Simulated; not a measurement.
# O6Rb2Na4Si2, r2SCAN: a self-consistent calculation at fixed positions

Program: an electronic-structure code (development build), plane waves with its own PAW datasets. The cell is a known structure type with other elements put in, at an estimated volume. It was generated, and needn't be a real material.

## Input

Lengths are in Å, energies in eV and positions fractional. Keys for the starting density, mixing and convergence are left out.

```yaml
crystal:
  lattice:
    - [6.237234, 0.0, 0.0]
    - [0.0, 5.776535, 0.0]
    - [0.0, 0.0, 5.643308]
  atoms:
    - { symbol: O, position: [0.25, 0.9589, 0.6551] }
    - { symbol: O, position: [0.25, 0.5411, 0.6551] }
    - { symbol: O, position: [0.75, 0.0411, 0.3449] }
    - { symbol: O, position: [0.75, 0.4589, 0.3449] }
    - { symbol: Rb, position: [0.75, 0.75, 0.887] }
    - { symbol: Rb, position: [0.25, 0.25, 0.113] }
    - { symbol: O, position: [0.25, 0.75, 0.034] }
    - { symbol: O, position: [0.75, 0.25, 0.966] }
    - { symbol: Na, position: [0.4818, 0.75, 0.3632] }
    - { symbol: Na, position: [0.0182, 0.75, 0.3632] }
    - { symbol: Na, position: [0.9818, 0.25, 0.6368] }
    - { symbol: Na, position: [0.5182, 0.25, 0.6368] }
    - { symbol: Si, position: [0.25, 0.75, 0.787] }
    - { symbol: Si, position: [0.75, 0.25, 0.213] }
kpoints:
  mp_grid: { grid: [3, 3, 3], shift: [0.5, 0.5, 0.0] }
magnetization:
  spin_polarized: false
scf:
  occupations: { method: fermi_dirac, width: 0.0752 }
  lower_state_search: "off"
hamiltonian:
  pseudopotentials: { kind: paw }
  xc: r2scan
basis:
  ecutwfc: 500
```

## Result

- Free energy: -17203.7411 eV per cell, -1228.8386 eV per atom (its zero depends on the PAW datasets)
- Energy extrapolated to zero smearing: -17203.7199 eV per cell
- Valence electrons: 98
- k-points at the start of the run: 8
- Spin: not polarised

Electrons near each atom are the smooth valence density's integral over a sphere (radii in Å: O 0.95, Rb 1.40, Na 1.40, Si 1.40). The spheres may overlap, only waves up to 11 Å⁻¹ are summed, and the values aren't ionic charges.

| Atom | Electrons |
|---|---|
| O 1 | 6.00 |
| O 2 | 6.00 |
| O 3 | 6.00 |
| O 4 | 6.00 |
| Rb 5 | 7.53 |
| Rb 6 | 7.53 |
| O 7 | 6.03 |
| O 8 | 6.03 |
| Na 9 | 8.42 |
| Na 10 | 8.42 |
| Na 11 | 8.42 |
| Na 12 | 8.42 |
| Si 13 | 9.92 |
| Si 14 | 9.92 |

Long-wave Fourier components of the smooth valence density, as its integral over the cell times exp(-iG·r), in electrons:

| h k l | d, Å | Re | Im |
|---|---|---|---|
| 0 0 1 | 5.643 | -10.8 | 0.00 |
| 1 1 0 | 4.238 | 11.9 | 0.00 |
| 1 -1 0 | 4.238 | -11.9 | 0.00 |
| 1 0 1 | 4.185 | 9.09 | 0.00 |
| 1 0 -1 | 4.185 | -9.09 | 0.00 |
| 0 1 1 | 4.037 | 9.24 | 0.00 |
| 0 1 -1 | 4.037 | -9.24 | 0.00 |
| 1 1 1 | 3.389 | -1.89 | 0.00 |
| 1 1 -1 | 3.389 | -1.89 | 0.00 |
| 1 -1 1 | 3.389 | 1.89 | 0.00 |
| 1 -1 -1 | 3.389 | 1.89 | 0.00 |
| 2 0 0 | 3.119 | -12.8 | 0.00 |
| 0 2 0 | 2.888 | -29.3 | 0.00 |
| 0 0 2 | 2.822 | -2.57 | 0.00 |

This state isn't known to be the ground state.
